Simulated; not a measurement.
# Ba3As3Na3, a composed functional: a self-consistent calculation at fixed positions

Program: an electronic-structure code (development build), plane waves with its own PAW datasets. The cell is a known structure type with other elements put in, then strained and with its atoms displaced. It was generated, and needn't be a real material.

## Input

Lengths are in Å, energies in eV and positions fractional. Keys for the starting density, mixing and convergence are left out.

```yaml
crystal:
  lattice:
    - [4.132498, 7.153567, -0.000782]
    - [-4.127288, 7.15056, -0.018196]
    - [0.010255, -0.006453, 4.86457]
  atoms:
    - { symbol: Ba, position: [0.609123, 0.379066, 0.522801] }
    - { symbol: Ba, position: [0.429043, 0.008269, 0.487418] }
    - { symbol: Ba, position: [0.979256, 0.614936, 0.522612] }
    - { symbol: As, position: [0.323327, 0.339621, 0.014474] }
    - { symbol: As, position: [0.693252, 0.65603, 0.063413] }
    - { symbol: Na, position: [0.216688, 0.743693, 0.966354] }
    - { symbol: Na, position: [0.753447, 0.030159, 0.031299] }
    - { symbol: Na, position: [0.995191, 0.240378, 0.001908] }
    - { symbol: As, position: [0.987966, 0.00883, 0.517221] }
kpoints:
  mp_grid: { grid: [3, 3, 4], shift: [0.0, 0.0, 0.0] }
magnetization:
  spin_polarized: false
scf:
  occupations: { method: gaussian, width: 0.047 }
  lower_state_search: "off"
hamiltonian:
  pseudopotentials: { kind: paw }
  xc: { exchange: slater, correlation: pbe }
basis:
  ecutwfc: 420
```

## Result

- Free energy: -35728.4776 eV per cell, -3969.8308 eV per atom (its zero depends on the PAW datasets)
- Energy extrapolated to zero smearing: -35728.4776 eV per cell
- Valence electrons: 102
- k-points at the start of the run: 19
- Spin: not polarised

Electrons near each atom are the smooth valence density's integral over a sphere (radii in Å: Ba 1.40, As 1.40, Na 1.40). The spheres may overlap, only waves up to 11 Å⁻¹ are summed, and the values aren't ionic charges.

| Atom | Electrons |
|---|---|
| Ba 1 | 7.35 |
| Ba 2 | 7.32 |
| Ba 3 | 7.35 |
| As 4 | 13.89 |
| As 5 | 13.88 |
| Na 6 | 8.28 |
| Na 7 | 8.34 |
| Na 8 | 8.30 |
| As 9 | 13.93 |

Long-wave Fourier components of the smooth valence density, as the integral over the cell of the density times exp(-iG·r), in electrons:

| h k l | d, Å | Re | Im |
|---|---|---|---|
| 1 0 0 | 7.155 | 7.62 | 4.73 |
| 1 1 0 | 7.152 | 3.05 | 4.76 |
| 0 1 0 | 7.151 | 3.19 | -3.17 |
| 0 0 1 | 4.864 | 16.2 | -3.48 |
| 2 1 0 | 4.131 | 27.1 | -3.82 |
| 1 -1 0 | 4.130 | 19.9 | 1.58 |
| 1 2 0 | 4.128 | 22.4 | 0.83 |
| 0 1 -1 | 4.031 | -15.7 | -2.84 |
| 1 1 -1 | 4.027 | -8.85 | -5.06 |
| 1 0 1 | 4.027 | -2.92 | 1.58 |
| 1 0 -1 | 4.019 | -13.9 | -6.65 |
| 1 1 1 | 4.017 | -13.9 | 7.46 |
| 0 1 1 | 4.013 | -13.4 | 0.11 |
| 2 0 0 | 3.578 | -2.54 | 1.47 |

This state isn't known to be the ground state.
